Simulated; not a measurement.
# Se4GaBrCd, a composed functional +U: a self-consistent calculation at fixed positions

Program: an electronic-structure code (development build), plane waves with its own PAW datasets. The cell is a known structure type with other elements put in, then strained and with its atoms displaced. It was generated, and needn't be a real material.

## Input

Lengths are in Å, energies in eV and positions fractional. Keys for the starting density, mixing and convergence are left out.

```yaml
crystal:
  lattice:
    - [4.062699, 0.04392, 0.163149]
    - [-1.993313, 3.742834, -0.109414]
    - [0.530287, -0.104486, 13.128905]
  atoms:
    - { symbol: Se, position: [0.980478, 0.96002, 0.36117] }
    - { symbol: Se, position: [0.304817, 0.712527, 0.10818] }
    - { symbol: Ga, position: [0.411046, 0.719534, 0.309693] }
    - { symbol: Br, position: [0.354012, 0.719002, 0.811934] }
    - { symbol: Cd, position: [0.962632, 0.982697, 0.533817] }
    - { symbol: Se, position: [0.623931, 0.33603, 0.919233] }
    - { symbol: Se, position: [0.356321, 0.621915, 0.592332] }
kpoints:
  mp_grid: { grid: [5, 5, 2], shift: [0.0, 0.0, 0.0] }
magnetization:
  spin_polarized: false
scf:
  occupations: { method: fermi_dirac }
  lower_state_search: "off"
hamiltonian:
  pseudopotentials: { kind: paw }
  xc: { exchange: { rpbe: 0.83, rpw86: 0.17 }, correlation: lyp }
  hubbard:
    projectors: all-electron-ortho-atomic
    sites: [{ species: Br, l: p, u_eff: 3.11 }]
basis:
  ecutwfc: 420
```

## Result

- Free energy: -36767.9715 eV per cell, -5252.5674 eV per atom (its zero depends on the PAW datasets)
- Energy extrapolated to zero smearing: -36767.8734 eV per cell
- Valence electrons: 104
- k-points at the start of the run: 26
- Spin: not polarised

Electrons near each atom are the smooth valence density's integral over a sphere (radii in Å: Se 1.40, Ga 1.40, Br 1.40, Cd 1.40). The spheres may overlap, only waves up to 11 Å⁻¹ are summed, and the values aren't ionic charges.

| Atom | Electrons |
|---|---|
| Se 1 | 15.42 |
| Se 2 | 14.64 |
| Ga 3 | 12.07 |
| Br 4 | 6.00 |
| Cd 5 | 19.13 |
| Se 6 | 14.53 |
| Se 7 | 15.19 |

Eigenvalues of the Hubbard occupation matrices (for one spin):

- Br 4 4p: 0.77 0.86 0.92

Long-wave Fourier components of the smooth valence density, as its integral over the cell times exp(-iG·r), in electrons:

| h k l | d, Å | Re | Im |
|---|---|---|---|
| 0 0 1 | 13.096 | -18.4 | -7.09 |
| 0 0 2 | 6.548 | 17.8 | 3.47 |
| 0 0 3 | 4.365 | 0.47 | 20.0 |
| 0 1 0 | 3.764 | 6.38 | 28.5 |
| 0 1 -1 | 3.633 | -37.2 | -1.91 |
| 0 1 1 | 3.602 | -6.57 | -23.4 |
| 1 0 0 | 3.601 | -4.10 | -15.7 |
| 1 -1 0 | 3.536 | 6.77 | 19.2 |
| 1 0 1 | 3.530 | -31.4 | -3.15 |
| 1 -1 1 | 3.483 | -23.0 | -18.7 |
| 1 0 -1 | 3.417 | -15.7 | 8.82 |
| 1 -1 -1 | 3.348 | -37.4 | -17.0 |
| 0 1 -2 | 3.287 | -9.97 | -16.6 |
| 0 0 4 | 3.274 | -24.0 | -30.3 |

This state isn't known to be the ground state.
